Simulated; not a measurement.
# Cu6Sn2, PBE with spin-orbit coupling: a self-consistent calculation at fixed positions

Program: an electronic-structure code (development build), plane waves with its own PAW datasets. The cell is a known structure type with other elements put in, then strained and with its atoms displaced. It was generated, and needn't be a real material.

## Input

Lengths are in Å, energies in eV and positions fractional. Keys for the starting density, mixing and convergence are left out.

```yaml
crystal:
  lattice:
    - [5.455086, -0.00656, -0.027474]
    - [-0.005255, 4.316086, 0.016297]
    - [-0.023866, 0.017675, 4.65851]
  atoms:
    - { symbol: Cu, position: [0.996754, 0.249915, 0.662626], spin: 1, spin_axis: [-0.00512, 0.00379, 0.99998] }
    - { symbol: Cu, position: [0.504312, 0.256864, 0.667585], spin: 1, spin_axis: [-0.00512, 0.00379, 0.99998] }
    - { symbol: Cu, position: [0.501176, 0.764621, 0.335521], spin: 1, spin_axis: [-0.00512, 0.00379, 0.99998] }
    - { symbol: Cu, position: [0.005914, 0.753407, 0.340872], spin: 1, spin_axis: [-0.00512, 0.00379, 0.99998] }
    - { symbol: Cu, position: [0.253398, 0.748973, 0.838259], spin: 1, spin_axis: [-0.00512, 0.00379, 0.99998] }
    - { symbol: Cu, position: [0.745061, 0.260666, 0.188696], spin: 1, spin_axis: [-0.00512, 0.00379, 0.99998] }
    - { symbol: Sn, position: [0.249016, 0.254223, 0.168815] }
    - { symbol: Sn, position: [0.747877, 0.748899, 0.817248] }
kpoints:
  mp_grid: { grid: [4, 4, 4], shift: [0.5, 0.0, 0.5] }
magnetization:
  noncollinear: true
  spin_orbit: true
scf:
  occupations: { method: fermi_dirac }
hamiltonian:
  pseudopotentials: { kind: paw_fr }
  xc: pbe
basis:
  ecutwfc: 420
```

## Result

- Free energy: -51805.5885 eV per cell, -6475.6986 eV per atom (its zero depends on the PAW datasets)
- Energy extrapolated to zero smearing: -51805.5456 eV per cell
- Valence electrons: 142
- k-points at the start of the run: 64
- Spin: spinor wavefunctions, with every site's spin moment under 0.01 μB

Electrons near each atom are the smooth valence density's integral over a sphere (radii in Å: Cu 1.40, Sn 1.40). The spheres may overlap, only waves up to 11 Å⁻¹ are summed, and the values aren't ionic charges.

| Atom | Electrons |
|---|---|
| Cu 1 | 18.77 |
| Cu 2 | 18.80 |
| Cu 3 | 18.80 |
| Cu 4 | 18.77 |
| Cu 5 | 18.75 |
| Cu 6 | 18.73 |
| Sn 7 | 12.57 |
| Sn 8 | 12.56 |

Long-wave Fourier components of the smooth valence density, as its integral over the cell times exp(-iG·r), in electrons:

| h k l | d, Å | Re | Im |
|---|---|---|---|
| 1 0 0 | 5.455 | -1.00 | 0.30 |
| 0 0 1 | 4.658 | -9.94 | -0.50 |
| 0 1 0 | 4.316 | -0.40 | -0.02 |
| 1 0 -1 | 3.560 | -11.3 | -3.25 |
| 1 0 1 | 3.525 | 8.87 | -3.15 |
| 1 -1 0 | 3.389 | -14.2 | -0.78 |
| 1 1 0 | 3.381 | 13.5 | -0.76 |
| 0 1 1 | 3.178 | 8.15 | 0.08 |
| 0 1 -1 | 3.154 | -10.4 | 2.11 |
| 1 -1 -1 | 2.756 | -4.04 | -2.60 |
| 1 1 -1 | 2.737 | 5.88 | -0.56 |
| 1 1 1 | 2.736 | 5.04 | -0.07 |
| 2 0 0 | 2.727 | 12.8 | -1.99 |
| 1 -1 1 | 2.724 | -6.05 | 2.34 |

This state isn't known to be the ground state.
